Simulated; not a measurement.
# PdLu, a composed functional: a self-consistent calculation at fixed positions

Program: an electronic-structure code (development build), plane waves with its own PAW datasets. The cell is a known structure type with other elements put in, at an estimated volume. It was generated, and needn't be a real material.

## Input

Lengths are in Å, energies in eV and positions fractional. Keys for the starting density, mixing and convergence are left out.

```yaml
crystal:
  lattice:
    - [3.42034914, 0.0, 0.0]
    - [0.0, 3.42034914, 0.0]
    - [0.0, 0.0, 3.42034914]
  atoms:
    - { symbol: Pd, position: [0.5, 0.5, 0.5] }
    - { symbol: Lu, position: [0.0, 0.0, 0.0] }
kpoints:
  mp_grid: { grid: [5, 5, 5], shift: [0.0, 0.0, 0.0] }
magnetization:
  spin_polarized: false
scf:
  occupations: { method: cold, width: 0.0344 }
  lower_state_search: "off"
hamiltonian:
  pseudopotentials: { kind: paw }
  xc: { exchange: { rpbe: 0.22, b88: 0.78 }, correlation: pbesol }
basis:
  ecutwfc: 420
```

## Result

- Free energy: -21774.9799 eV per cell, -10887.4899 eV per atom (its zero depends on the PAW datasets)
- Energy extrapolated to zero smearing: -21774.9794 eV per cell
- Valence electrons: 43
- k-points at the start of the run: 10
- Spin: not polarised

Electrons near each atom are the smooth valence density's integral over a sphere (radii in Å: Pd 1.40, Lu 1.40). The spheres may overlap, only waves up to 11 Å⁻¹ are summed, and the values aren't ionic charges.

| Atom | Electrons |
|---|---|
| Pd 1 | 17.35 |
| Lu 2 | 22.93 |

Long-wave Fourier components of the smooth valence density, as its integral over the cell times exp(-iG·r), in electrons:

| h k l | d, Å | Re | Im |
|---|---|---|---|
| 0 0 1 | 3.420 | 5.57 | 0.00 |
| 0 1 0 | 3.420 | 5.57 | 0.00 |
| 1 0 0 | 3.420 | 5.57 | 0.00 |
| 0 1 1 | 2.419 | 24.3 | 0.00 |
| 0 1 -1 | 2.419 | 24.3 | 0.00 |
| 1 0 1 | 2.419 | 24.3 | 0.00 |
| 1 0 -1 | 2.419 | 24.3 | 0.00 |
| 1 1 0 | 2.419 | 24.3 | 0.00 |
| 1 -1 0 | 2.419 | 24.3 | 0.00 |
| 1 1 1 | 1.975 | 5.27 | 0.00 |
| 1 1 -1 | 1.975 | 5.27 | 0.00 |
| 1 -1 1 | 1.975 | 5.27 | 0.00 |
| 1 -1 -1 | 1.975 | 5.27 | 0.00 |
| 0 0 2 | 1.710 | 16.0 | 0.00 |

This state isn't known to be the ground state.
